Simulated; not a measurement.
# Se4Ga2Ag2, PBE: a self-consistent calculation at fixed positions

Program: an electronic-structure code (development build), plane waves with its own PAW datasets. The cell is a known structure type with other elements put in, at an estimated volume. It was generated, and needn't be a real material.

## Input

Lengths are in Å, energies in eV and positions fractional. Keys for the starting density, mixing and convergence are left out.

```yaml
crystal:
  lattice:
    - [4.132999, 4.12425, 0.0]
    - [4.132999, -4.12425, 0.0]
    - [3.97898, 0.0, -5.01663]
  atoms:
    - { symbol: Se, position: [0.998, 0.68, 0.773] }
    - { symbol: Se, position: [0.68, 0.998, 0.273] }
    - { symbol: Ga, position: [0.6173, 0.3747, 0.989] }
    - { symbol: Ga, position: [0.3747, 0.6173, 0.489] }
    - { symbol: Se, position: [0.511, 0.275, 0.713] }
    - { symbol: Se, position: [0.275, 0.511, 0.213] }
    - { symbol: Ag, position: [0.0947, 0.9053, 0.0] }
    - { symbol: Ag, position: [0.9053, 0.0947, 0.5] }
kpoints:
  mp_grid: { grid: [4, 4, 4], shift: [0.5, 0.5, 0.5] }
magnetization:
  spin_polarized: false
scf:
  occupations: { method: fermi_dirac }
  lower_state_search: "off"
hamiltonian:
  pseudopotentials: { kind: paw }
  xc: pbe
basis:
  ecutwfc: 420
```

## Result

- Free energy: -44625.7227 eV per cell, -5578.2153 eV per atom (its zero depends on the PAW datasets)
- Energy extrapolated to zero smearing: -44625.7227 eV per cell
- Valence electrons: 128
- k-points at the start of the run: 20
- Spin: not polarised

Electrons near each atom are the smooth valence density's integral over a sphere (radii in Å: Se 1.40, Ga 1.40, Ag 1.40). The spheres may overlap, only waves up to 11 Å⁻¹ are summed, and the values aren't ionic charges.

| Atom | Electrons |
|---|---|
| Se 1 | 15.35 |
| Se 2 | 15.35 |
| Ga 3 | 12.52 |
| Ga 4 | 12.52 |
| Se 5 | 15.30 |
| Se 6 | 15.30 |
| Ag 7 | 18.19 |
| Ag 8 | 18.19 |

Long-wave Fourier components of the smooth valence density, as the integral over the cell of the density times exp(-iG·r), in electrons:

| h k l | d, Å | Re | Im |
|---|---|---|---|
| 0 1 0 | 5.094 | 2.88 | -0.43 |
| 1 0 0 | 5.094 | 2.88 | -0.43 |
| 0 1 1 | 4.999 | -2.04 | -0.07 |
| 1 0 1 | 4.999 | 2.04 | 0.07 |
| 1 -1 0 | 4.124 | 3.83 | 0.00 |
| 1 1 0 | 3.238 | 40.5 | 43.7 |
| 1 -1 -1 | 3.186 | -43.6 | -40.8 |
| 1 -1 1 | 3.186 | 43.6 | -40.8 |
| 1 1 2 | 3.142 | 53.3 | -40.5 |
| 0 1 -1 | 2.929 | -6.37 | 12.0 |
| 1 0 -1 | 2.929 | 6.37 | -12.0 |
| 0 2 1 | 2.919 | 3.91 | 0.78 |
| 2 0 1 | 2.919 | -3.91 | -0.78 |
| 0 1 2 | 2.875 | 5.74 | 4.51 |

This state isn't known to be the ground state.
